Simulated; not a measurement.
# GeS4SrLi2, PBE: a self-consistent calculation at fixed positions

Program: an electronic-structure code (development build), plane waves with its own PAW datasets. The cell is a slab in vacuum. It was generated, and needn't be a real material.

## Input

Lengths are in Å, energies in eV and positions fractional. Keys for the starting density, mixing and convergence are left out.

```yaml
crystal:
  lattice:
    - [6.159194, 0.0, 0.0]
    - [-2.341673, -5.695183, 0.0]
    - [0.0, 0.0, 22.87710627]
  atoms:
    - { symbol: Ge, position: [0.17115, 0.847481, 0.58636769] }
    - { symbol: S, position: [0.773135, 0.820288, 0.59494777] }
    - { symbol: S, position: [0.069337, 0.40553, 0.58646179] }
    - { symbol: S, position: [0.283162, 0.039439, 0.50343203] }
    - { symbol: S, position: [0.758657, 0.591634, 0.45100358] }
    - { symbol: Sr, position: [0.885781, 0.174951, 0.4697492] }
    - { symbol: Li, position: [0.518353, 0.487484, 0.52687876] }
    - { symbol: Li, position: [0.262183, 0.842399, 0.40505223] }
kpoints:
  mp_grid: { grid: [3, 3, 1], shift: [0.5, 0.5, 0.0] }
magnetization:
  spin_polarized: false
scf:
  occupations: { method: fermi_dirac }
hamiltonian:
  pseudopotentials: { kind: paw }
  xc: pbe
basis:
  ecutwfc: 420
efield:
  axis: 3
  dipole_correction: true
```

## Result

- Free energy: -11860.3390 eV per cell, -1482.5424 eV per atom (its zero depends on the PAW datasets)
- Energy extrapolated to zero smearing: -11860.2593 eV per cell
- Valence electrons: 54
- k-points at the start of the run: 5
- Spin: not polarised

Electrons near each atom are the smooth valence density's integral over a sphere (radii in Å: Ge 1.40, S 1.32, Sr 1.40, Li 1.40). The spheres may overlap, only waves up to 11 Å⁻¹ are summed, and the values aren't ionic charges.

| Atom | Electrons |
|---|---|
| Ge 1 | 12.74 |
| S 2 | 5.08 |
| S 3 | 5.05 |
| S 4 | 5.37 |
| S 5 | 5.18 |
| Sr 6 | 7.97 |
| Li 7 | 2.74 |
| Li 8 | 2.29 |

Long-wave Fourier components of the smooth valence density, as its integral over the cell times exp(-iG·r), in electrons:

| h k l | d, Å | Re | Im |
|---|---|---|---|
| 0 0 1 | 22.877 | -48.4 | 9.03 |
| 0 0 2 | 11.439 | 33.8 | -14.2 |
| 0 0 3 | 7.626 | -15.5 | 13.6 |
| 0 0 4 | 5.719 | -0.75 | -7.60 |
| 1 0 0 | 5.697 | 13.3 | -4.57 |
| 0 1 0 | 5.695 | 7.61 | 8.24 |
| 1 0 1 | 5.528 | -6.34 | 7.80 |
| 1 0 -1 | 5.528 | -16.7 | -0.57 |
| 0 1 1 | 5.527 | -12.2 | -3.71 |
| 0 1 -1 | 5.527 | -1.41 | -8.48 |
| 1 -1 0 | 5.116 | -1.99 | -8.84 |
| 1 0 2 | 5.099 | -2.50 | -7.60 |
| 1 0 -2 | 5.099 | 16.2 | 5.52 |
| 0 1 2 | 5.098 | 13.8 | -3.45 |

This state isn't known to be the ground state.
